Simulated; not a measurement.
# In4La2Au4, r2SCAN: a self-consistent calculation at fixed positions

Program: an electronic-structure code (development build), plane waves with its own PAW datasets. The cell is a known structure type with other elements put in, then strained and with its atoms displaced. It was generated, and needn't be a real material.

## Input

Lengths are in Å, energies in eV and positions fractional. Keys for the starting density, mixing and convergence are left out.

```yaml
crystal:
  lattice:
    - [2.009961, 3.73235, -0.060944]
    - [-2.046581, 3.753492, -0.015779]
    - [-0.193725, -0.189997, 18.201125]
  atoms:
    - { symbol: In, position: [0.338928, 0.3209, 0.174356] }
    - { symbol: In, position: [0.68467, 0.629209, 0.66597] }
    - { symbol: In, position: [0.338657, 0.338759, 0.326152] }
    - { symbol: In, position: [0.649357, 0.672826, 0.825564] }
    - { symbol: La, position: [0.988691, 0.01212, 0.003665] }
    - { symbol: La, position: [0.003282, 0.024239, 0.50154] }
    - { symbol: Au, position: [0.33205, 0.367637, 0.608609] }
    - { symbol: Au, position: [0.677649, 0.650272, 0.118238] }
    - { symbol: Au, position: [0.354922, 0.333825, 0.893494] }
    - { symbol: Au, position: [0.685487, 0.673491, 0.39979] }
kpoints:
  mp_grid: { grid: [5, 5, 1], shift: [0.5, 0.0, 0.0] }
magnetization:
  spin_polarized: false
scf:
  occupations: { method: fermi_dirac, width: 0.0547 }
  lower_state_search: "off"
hamiltonian:
  pseudopotentials: { kind: paw }
  xc: r2scan
basis:
  ecutwfc: 500
```

## Result

- Free energy: -87634.4239 eV per cell, -8763.4424 eV per atom (its zero depends on the PAW datasets)
- Energy extrapolated to zero smearing: -87634.3854 eV per cell
- Valence electrons: 150
- k-points at the start of the run: 13
- Spin: not polarised

Electrons near each atom are the smooth valence density's integral over a sphere (radii in Å: In 1.40, La 1.40, Au 1.40). The spheres may overlap, only waves up to 11 Å⁻¹ are summed, and the values aren't ionic charges.

| Atom | Electrons |
|---|---|
| In 1 | 11.61 |
| In 2 | 11.59 |
| In 3 | 11.46 |
| In 4 | 11.46 |
| La 5 | 8.14 |
| La 6 | 8.18 |
| Au 7 | 18.08 |
| Au 8 | 18.05 |
| Au 9 | 17.99 |
| Au 10 | 18.00 |

Long-wave Fourier components of the smooth valence density, as its integral over the cell times exp(-iG·r), in electrons:

| h k l | d, Å | Re | Im |
|---|---|---|---|
| 0 0 1 | 18.195 | -1.82 | -0.71 |
| 0 0 2 | 9.097 | 7.03 | -2.18 |
| 0 0 3 | 6.065 | -4.33 | 2.19 |
| 0 0 4 | 4.549 | -56.6 | 5.38 |
| 1 1 0 | 3.742 | -30.0 | 1.40 |
| 1 1 -1 | 3.681 | 3.87 | -4.10 |
| 1 1 1 | 3.650 | -1.52 | 5.42 |
| 0 0 5 | 3.639 | 3.86 | -0.51 |
| 0 1 0 | 3.582 | -38.0 | -1.15 |
| 1 0 0 | 3.550 | -33.4 | 2.60 |
| 0 1 1 | 3.520 | 4.58 | -4.81 |
| 0 1 -1 | 3.508 | 0.46 | -0.20 |
| 1 0 -1 | 3.504 | -5.21 | 0.95 |
| 1 1 -2 | 3.486 | 15.9 | 2.48 |

This state isn't known to be the ground state.
